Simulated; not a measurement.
# F6Rb2Th, a composed functional: a self-consistent calculation at fixed positions

Program: an electronic-structure code (development build), plane waves with its own PAW datasets. The cell matches entry 2310863 of the Crystallography Open Database, at 0.981 times its volume per atom.

## Input

Lengths are in Å, energies in eV and positions fractional. Keys for the starting density, mixing and convergence are left out.

```yaml
crystal:
  lattice:
    - [3.403148, 5.894422, 0.0]
    - [-3.403148, 5.894422, 0.0]
    - [0.0, 0.0, 3.805564]
  atoms:
    - { symbol: F, position: [0.22, 0.78, 0.5] }
    - { symbol: F, position: [0.78, 0.0, 0.5] }
    - { symbol: F, position: [0.0, 0.22, 0.5] }
    - { symbol: Rb, position: [0.3333, 0.3334, 0.5] }
    - { symbol: Rb, position: [0.6667, 0.6666, 0.5] }
    - { symbol: F, position: [0.64, 0.36, 0.0] }
    - { symbol: F, position: [0.36, 0.0, 0.0] }
    - { symbol: F, position: [0.0, 0.64, 0.0] }
    - { symbol: Th, position: [0.0, 0.0, 0.0] }
kpoints:
  mp_grid: { grid: [3, 3, 5], shift: [0.0, 0.0, 0.5] }
magnetization:
  spin_polarized: false
scf:
  occupations: { method: methfessel_paxton, width: 0.0357 }
  lower_state_search: "off"
hamiltonian:
  pseudopotentials: { kind: paw }
  xc: { exchange: { rpw86: 0.55, rpbe: 0.45 }, correlation: pbe }
total_charge: -1
basis:
  ecutwfc: 420
```

## Result

- Free energy: -24759.3456 eV per cell, -2751.0384 eV per atom (its zero depends on the PAW datasets)
- Energy extrapolated to zero smearing: -24759.3449 eV per cell
- Valence electrons: 73
- k-points at the start of the run: 12
- Spin: not polarised

Electrons near each atom are the smooth valence density's integral over a sphere (radii in Å: F 0.96, Rb 1.40, Th 1.40). The spheres may overlap, only waves up to 11 Å⁻¹ are summed, and the values aren't ionic charges.

| Atom | Electrons |
|---|---|
| F 1 | 6.77 |
| F 2 | 6.77 |
| F 3 | 6.77 |
| Rb 4 | 7.52 |
| Rb 5 | 7.52 |
| F 6 | 6.71 |
| F 7 | 6.71 |
| F 8 | 6.71 |
| Th 9 | 8.67 |

Long-wave Fourier components of the smooth valence density, as its integral over the cell times exp(-iG·r), in electrons:

| h k l | d, Å | Re | Im |
|---|---|---|---|
| 0 1 0 | 5.894 | 8.77 | 0.00 |
| 1 0 0 | 5.894 | 8.77 | 0.00 |
| 1 1 0 | 5.894 | 8.77 | 0.00 |
| 0 0 1 | 3.806 | -4.83 | 0.00 |
| 1 2 0 | 3.403 | 2.72 | -5.47 |
| 1 -1 0 | 3.403 | 2.72 | -5.47 |
| 2 1 0 | 3.403 | 2.72 | 5.47 |
| 0 1 1 | 3.197 | -0.41 | 0.00 |
| 0 1 -1 | 3.197 | -0.41 | 0.00 |
| 1 0 1 | 3.197 | -0.42 | 0.00 |
| 1 0 -1 | 3.197 | -0.42 | 0.00 |
| 1 1 1 | 3.197 | -0.42 | 0.00 |
| 1 1 -1 | 3.197 | -0.42 | 0.00 |
| 0 2 0 | 2.947 | -1.55 | 0.00 |

This state isn't known to be the ground state.
